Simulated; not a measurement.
# Zn2Te2Ca, BLYP: a self-consistent calculation at fixed positions

Program: an electronic-structure code (development build), plane waves with its own PAW datasets. The cell is a known structure type with other elements put in, at an estimated volume, with no exact symmetry. It was generated, and needn't be a real material.

## Input

Lengths are in Å, energies in eV and positions fractional. Keys for the starting density, mixing and convergence are left out.

```yaml
crystal:
  lattice:
    - [2.18445822, 3.85150571, -0.06410148]
    - [-2.39654881, 3.97395616, -0.17606524]
    - [0.18954474, -0.23474015, 7.44606224]
  atoms:
    - { symbol: Zn, position: [0.349806, 0.297185, 0.623076] }
    - { symbol: Zn, position: [0.623868, 0.66594, 0.352417] }
    - { symbol: Te, position: [0.322961, 0.348852, 0.262219] }
    - { symbol: Te, position: [0.675049, 0.67362, 0.727171] }
    - { symbol: Ca, position: [0.001322, 0.041615, 0.008581] }
kpoints:
  mp_grid: { grid: [5, 5, 3], shift: [0.5, 0.5, 0.5] }
magnetization:
  spin_polarized: false
scf:
  occupations: { method: cold, width: 0.0789 }
  lower_state_search: "off"
hamiltonian:
  pseudopotentials: { kind: paw }
  xc: blyp
basis:
  ecutwfc: 420
```

## Result

- Free energy: -22475.6192 eV per cell, -4495.1238 eV per atom (its zero depends on the PAW datasets)
- Energy extrapolated to zero smearing: -22475.6200 eV per cell
- Valence electrons: 66
- k-points at the start of the run: 38
- Spin: not polarised

Electrons near each atom are the smooth valence density's integral over a sphere (radii in Å: Zn 1.40, Te 1.40, Ca 1.40). The spheres may overlap, only waves up to 11 Å⁻¹ are summed, and the values aren't ionic charges.

| Atom | Electrons |
|---|---|
| Zn 1 | 11.23 |
| Zn 2 | 11.31 |
| Te 3 | 14.29 |
| Te 4 | 14.22 |
| Ca 5 | 8.41 |

Long-wave Fourier components of the smooth valence density, as its integral over the cell times exp(-iG·r), in electrons:

| h k l | d, Å | Re | Im |
|---|---|---|---|
| 0 0 1 | 7.429 | -9.15 | -1.72 |
| 0 1 0 | 4.037 | -13.2 | -1.81 |
| 1 1 0 | 3.903 | -13.7 | -2.66 |
| 1 0 0 | 3.860 | -15.9 | -1.15 |
| 0 0 2 | 3.715 | -17.6 | -2.54 |
| 0 1 -1 | 3.661 | 18.2 | -3.69 |
| 1 1 -1 | 3.544 | 6.90 | 2.43 |
| 0 1 1 | 3.443 | 6.17 | 1.98 |
| 1 0 1 | 3.439 | 6.40 | 1.79 |
| 1 0 -1 | 3.411 | 23.2 | -0.27 |
| 1 1 1 | 3.373 | 17.7 | -4.45 |
| 0 1 -2 | 2.839 | 26.8 | -2.21 |
| 1 1 -2 | 2.776 | 3.77 | -3.04 |
| 1 0 2 | 2.690 | 5.46 | -2.29 |

This state isn't known to be the ground state.
